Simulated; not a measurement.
# Au4Pb2As4, LDA: a self-consistent calculation at fixed positions

Program: an electronic-structure code (development build), plane waves with its own PAW datasets. The cell is a known structure type with other elements put in, then strained and with its atoms displaced. It was generated, and needn't be a real material.

## Input

Lengths are in Å, energies in eV and positions fractional. Keys for the starting density, mixing and convergence are left out.

```yaml
crystal:
  lattice:
    - [3.165625, -0.01354, -0.02798]
    - [1.606599, -5.669194, -0.054127]
    - [0.096987, -0.079193, -11.014012]
  atoms:
    - { symbol: Au, position: [0.240945, 0.551933, 0.751778] }
    - { symbol: Au, position: [0.769053, 0.456151, 0.243981] }
    - { symbol: Au, position: [0.99482, 0.003, 0.995821] }
    - { symbol: Au, position: [0.006785, 0.990354, 0.502963] }
    - { symbol: Pb, position: [0.468576, 0.047045, 0.753846] }
    - { symbol: Pb, position: [0.510202, 0.953257, 0.251464] }
    - { symbol: As, position: [0.200223, 0.609924, 0.95348] }
    - { symbol: As, position: [0.779384, 0.414462, 0.458842] }
    - { symbol: As, position: [0.781715, 0.39679, 0.047766] }
    - { symbol: As, position: [0.217613, 0.592801, 0.537837] }
kpoints:
  mp_grid: { grid: [6, 3, 2], shift: [0.5, 0.5, 0.0] }
magnetization:
  spin_polarized: false
scf:
  occupations: { method: gaussian, width: 0.1367 }
  lower_state_search: "off"
hamiltonian:
  pseudopotentials: { kind: paw }
  xc: lda
basis:
  ecutwfc: 420
```

## Result

- Free energy: -93755.6659 eV per cell, -9375.5666 eV per atom (its zero depends on the PAW datasets)
- Energy extrapolated to zero smearing: -93755.6422 eV per cell
- Valence electrons: 164
- k-points at the start of the run: 18
- Spin: not polarised

Electrons near each atom are the smooth valence density's integral over a sphere (radii in Å: Au 1.40, Pb 1.40, As 1.40). The spheres may overlap, only waves up to 11 Å⁻¹ are summed, and the values aren't ionic charges.

| Atom | Electrons |
|---|---|
| Au 1 | 18.14 |
| Au 2 | 18.19 |
| Au 3 | 18.13 |
| Au 4 | 18.05 |
| Pb 5 | 12.03 |
| Pb 6 | 12.02 |
| As 7 | 15.01 |
| As 8 | 15.15 |
| As 9 | 15.06 |
| As 10 | 15.30 |

Long-wave Fourier components of the smooth valence density, as its integral over the cell times exp(-iG·r), in electrons:

| h k l | d, Å | Re | Im |
|---|---|---|---|
| 0 0 1 | 11.012 | 0.73 | 0.43 |
| 0 1 0 | 5.662 | -19.6 | 2.40 |
| 0 0 2 | 5.506 | 22.0 | 0.44 |
| 0 1 1 | 5.064 | -9.75 | -0.17 |
| 0 1 -1 | 5.006 | 12.1 | -2.94 |
| 0 1 2 | 3.975 | 2.47 | 2.17 |
| 0 1 -2 | 3.920 | 7.29 | -0.52 |
| 0 0 3 | 3.671 | -4.78 | 1.09 |
| 0 1 3 | 3.100 | -10.5 | 1.73 |
| 0 1 -3 | 3.060 | 18.4 | -3.08 |
| 1 1 0 | 3.055 | 29.3 | -0.69 |
| 1 0 0 | 3.042 | 19.8 | -0.85 |
| 1 1 1 | 2.960 | -34.1 | 1.42 |
| 1 0 1 | 2.942 | 36.2 | 1.63 |

This state isn't known to be the ground state.
